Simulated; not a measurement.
# BaTiO3, HSE06: a self-consistent calculation at fixed positions

Program: an electronic-structure code (development build), plane waves with its own PAW datasets. The cell is strained, with displaced atoms. It was generated, and needn't be a real material.

## Input

Lengths are in Å, energies in eV and positions fractional. Keys for the starting density, mixing and convergence are left out.

```yaml
crystal:
  lattice:
    - [4.025783, 0.000316, -0.001033]
    - [0.000316, 4.018656, 0.001469]
    - [-0.001038, 0.001476, 4.036909]
  atoms:
    - { symbol: Ba, position: [0.004226, 0.033275, 0.00689], spin: 0.0 }
    - { symbol: Ti, position: [0.499761, 0.511575, 0.501215], spin: 1.0 }
    - { symbol: O, position: [0.495967, 0.512022, 0.044009], spin: 0.0 }
    - { symbol: O, position: [0.494939, 0.016942, 0.53166], spin: 0.0 }
    - { symbol: O, position: [0.968861, 0.519534, 0.530515], spin: 0.0 }
kpoints:
  mp_grid: { grid: [3, 3, 3], shift: [0, 0, 0] }
magnetization:
  spin_polarized: true
scf:
  occupations: { method: cold, width: 0.034 }
hamiltonian:
  pseudopotentials: { kind: paw }
  xc: hse06
basis:
  ecutwfc: 420
```

## Result

The hybrid ran on the mesh above. Its free energy and density were then corrected to a 5×5×5 mesh, by adding the change that a PBE run showed between the two meshes.

- Free energy: -10163.4254 eV per cell, -2032.6851 eV per atom (its zero depends on the PAW datasets)
- Valence electrons: 40
- k-points at the start of the run: 14
- Spin: collinear, with every site's spin moment under 0.01 μB

Electrons near each atom are the smooth valence density's integral over a sphere (radii in Å: Ba 1.40, Ti 1.40, O 0.95). The spheres may overlap, only waves up to 11 Å⁻¹ are summed, and the values aren't ionic charges.

| Atom | Electrons |
|---|---|
| Ba 1 | 7.43 |
| Ti 2 | 11.72 |
| O 3 | 5.76 |
| O 4 | 5.74 |
| O 5 | 5.75 |

Long-wave Fourier components of the smooth valence density, as its integral over the cell times exp(-iG·r), in electrons:

| h k l | d, Å | Re | Im |
|---|---|---|---|
| 0 0 1 | 4.037 | -8.52 | 0.41 |
| 1 0 0 | 4.026 | -8.59 | 0.59 |
| 0 1 0 | 4.019 | -8.54 | -0.01 |
| 1 0 -1 | 2.851 | 5.93 | -1.91 |
| 1 0 1 | 2.850 | 5.57 | 0.09 |
| 0 1 1 | 2.849 | 5.64 | 0.20 |
| 0 1 -1 | 2.847 | 5.53 | -1.96 |
| 1 1 0 | 2.844 | 5.38 | -1.44 |
| 1 -1 0 | 2.844 | 5.64 | -0.51 |
| 1 -1 -1 | 2.326 | 6.24 | 4.37 |
| 1 1 1 | 2.325 | 6.82 | -2.68 |
| 1 1 -1 | 2.325 | 6.94 | 2.30 |
| 1 -1 1 | 2.324 | 7.13 | -0.53 |
| 0 0 2 | 2.018 | 14.1 | -4.17 |

This state isn't known to be the ground state. A hybrid can settle in a wrong state on a partly filled d or f shell, so these values are doubtful.
